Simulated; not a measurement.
# Hf4Co2, BLYP: a self-consistent calculation at fixed positions

Program: an electronic-structure code (development build), plane waves with its own PAW datasets. The cell is a known structure type with other elements put in, then strained and with its atoms displaced. It was generated, and needn't be a real material.

## Input

Lengths are in Å, energies in eV and positions fractional. Keys for the starting density, mixing and convergence are left out.

```yaml
crystal:
  lattice:
    - [-3.424538, 3.410407, 2.584692]
    - [3.641668, -3.550159, 2.996291]
    - [3.17423, 3.299851, -2.745871]
  atoms:
    - { symbol: Hf, position: [0.686011, 0.211478, 0.866359] }
    - { symbol: Hf, position: [0.177735, 0.349915, 0.518196] }
    - { symbol: Hf, position: [0.339665, 0.833728, 0.172921] }
    - { symbol: Hf, position: [0.827265, 0.658952, 0.506307] }
    - { symbol: Co, position: [0.258841, 0.254301, 0.008747] }
    - { symbol: Co, position: [0.754409, 0.741698, 0.01766] }
kpoints:
  mp_grid: { grid: [4, 4, 4], shift: [0.0, 0.0, 0.0] }
magnetization:
  spin_polarized: false
scf:
  occupations: { method: gaussian, width: 0.0139 }
  lower_state_search: "off"
hamiltonian:
  pseudopotentials: { kind: paw }
  xc: blyp
basis:
  ecutwfc: 420
```

## Result

- Free energy: -73249.4465 eV per cell, -12208.2411 eV per atom (its zero depends on the PAW datasets)
- Energy extrapolated to zero smearing: -73249.4461 eV per cell
- Valence electrons: 138
- k-points at the start of the run: 36
- Spin: not polarised

Electrons near each atom are the smooth valence density's integral over a sphere (radii in Å: Hf 1.40, Co 1.39). The spheres may overlap, only waves up to 11 Å⁻¹ are summed, and the values aren't ionic charges.

| Atom | Electrons |
|---|---|
| Hf 1 | 23.87 |
| Hf 2 | 23.85 |
| Hf 3 | 23.84 |
| Hf 4 | 23.87 |
| Co 5 | 16.67 |
| Co 6 | 16.68 |

Long-wave Fourier components of the smooth valence density, as its integral over the cell times exp(-iG·r), in electrons:

| h k l | d, Å | Re | Im |
|---|---|---|---|
| 1 -1 0 | 4.944 | 7.65 | -4.09 |
| 0 0 1 | 4.604 | 11.2 | -2.19 |
| 0 1 0 | 4.466 | -9.46 | -1.61 |
| 0 1 -1 | 4.377 | -2.56 | 1.34 |
| 1 0 0 | 4.187 | -0.79 | 1.28 |
| 1 0 -1 | 4.157 | -2.20 | -0.46 |
| 1 -1 -1 | 3.394 | -13.7 | -5.20 |
| 1 -1 1 | 3.346 | -10.7 | -1.30 |
| 1 -2 0 | 2.828 | -43.9 | -3.11 |
| 1 -2 1 | 2.791 | 51.3 | 0.78 |
| 1 1 -1 | 2.783 | 41.1 | -3.46 |
| 0 1 1 | 2.650 | 48.3 | -10.1 |
| 2 -1 -1 | 2.623 | -43.4 | -3.53 |
| 2 -1 0 | 2.619 | 48.9 | -0.47 |

This state isn't known to be the ground state.
